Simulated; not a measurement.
# Pr2Lu2Se6, a composed functional: a self-consistent calculation at fixed positions

Program: an electronic-structure code (development build), plane waves with its own PAW datasets. The cell matches entry 4338939 of the Crystallography Open Database, at 1.047 times its volume per atom.

## Input

Lengths are in Å, energies in eV and positions fractional. Keys for the starting density, mixing and convergence are left out.

```yaml
crystal:
  lattice:
    - [4.066584, 0.0, 0.0]
    - [2.033292, -6.597588, 0.0]
    - [0.0, 0.0, -10.016191]
  atoms:
    - { symbol: Pr, position: [0.74823, 0.50354, 0.75] }
    - { symbol: Pr, position: [0.25177, 0.49646, 0.25] }
    - { symbol: Lu, position: [0.0, 0.0, 0.0] }
    - { symbol: Lu, position: [0.0, 0.0, 0.5] }
    - { symbol: Se, position: [0.35622, 0.28756, 0.93766] }
    - { symbol: Se, position: [0.64378, 0.71244, 0.43766] }
    - { symbol: Se, position: [0.64378, 0.71244, 0.06234] }
    - { symbol: Se, position: [0.35622, 0.28756, 0.56234] }
    - { symbol: Se, position: [0.08646, 0.82708, 0.75] }
    - { symbol: Se, position: [0.91354, 0.17292, 0.25] }
kpoints:
  mp_grid: { grid: [5, 3, 2], shift: [0.5, 0.5, 0.5] }
magnetization:
  spin_polarized: false
scf:
  occupations: { method: cold, width: 0.0343 }
hamiltonian:
  pseudopotentials: { kind: paw }
  xc: { exchange: r2scan, correlation: pbe }
basis:
  ecutwfc: 500
```

## Result

- Free energy: -76263.4186 eV per cell, -7626.3419 eV per atom (its zero depends on the PAW datasets)
- Energy extrapolated to zero smearing: -76263.4186 eV per cell
- Valence electrons: 172
- k-points at the start of the run: 15 (the crystal's symmetry wasn't imposed)
- Spin: not polarised

Electrons near each atom are the smooth valence density's integral over a sphere (radii in Å: Pr 1.40, Lu 1.40, Se 1.40). The spheres may overlap, only waves up to 11 Å⁻¹ are summed, and the values aren't ionic charges.

| Atom | Electrons |
|---|---|
| Pr 1 | 10.26 |
| Pr 2 | 10.26 |
| Lu 3 | 22.73 |
| Lu 4 | 22.73 |
| Se 5 | 15.14 |
| Se 6 | 15.14 |
| Se 7 | 15.14 |
| Se 8 | 15.14 |
| Se 9 | 15.23 |
| Se 10 | 15.23 |

Long-wave Fourier components of the smooth valence density, as its integral over the cell times exp(-iG·r), in electrons:

| h k l | d, Å | Re | Im |
|---|---|---|---|
| 0 1 0 | 6.598 | 24.2 | 0.00 |
| 0 1 1 | 5.510 | -4.52 | 0.00 |
| 0 1 -1 | 5.510 | 4.52 | 0.00 |
| 0 0 2 | 5.008 | 35.6 | 0.00 |
| 0 1 2 | 3.989 | 34.1 | 0.00 |
| 0 1 -2 | 3.989 | 34.1 | 0.00 |
| 1 0 0 | 3.886 | 28.8 | 0.00 |
| 1 1 0 | 3.886 | 28.8 | 0.00 |
| 1 0 1 | 3.623 | 13.5 | 0.00 |
| 1 0 -1 | 3.623 | -13.4 | 0.00 |
| 1 1 1 | 3.623 | -13.5 | 0.00 |
| 1 1 -1 | 3.623 | 13.4 | 0.00 |
| 0 2 0 | 3.299 | -5.93 | 0.00 |
| 0 2 1 | 3.133 | -25.8 | 0.00 |

This state isn't known to be the ground state.
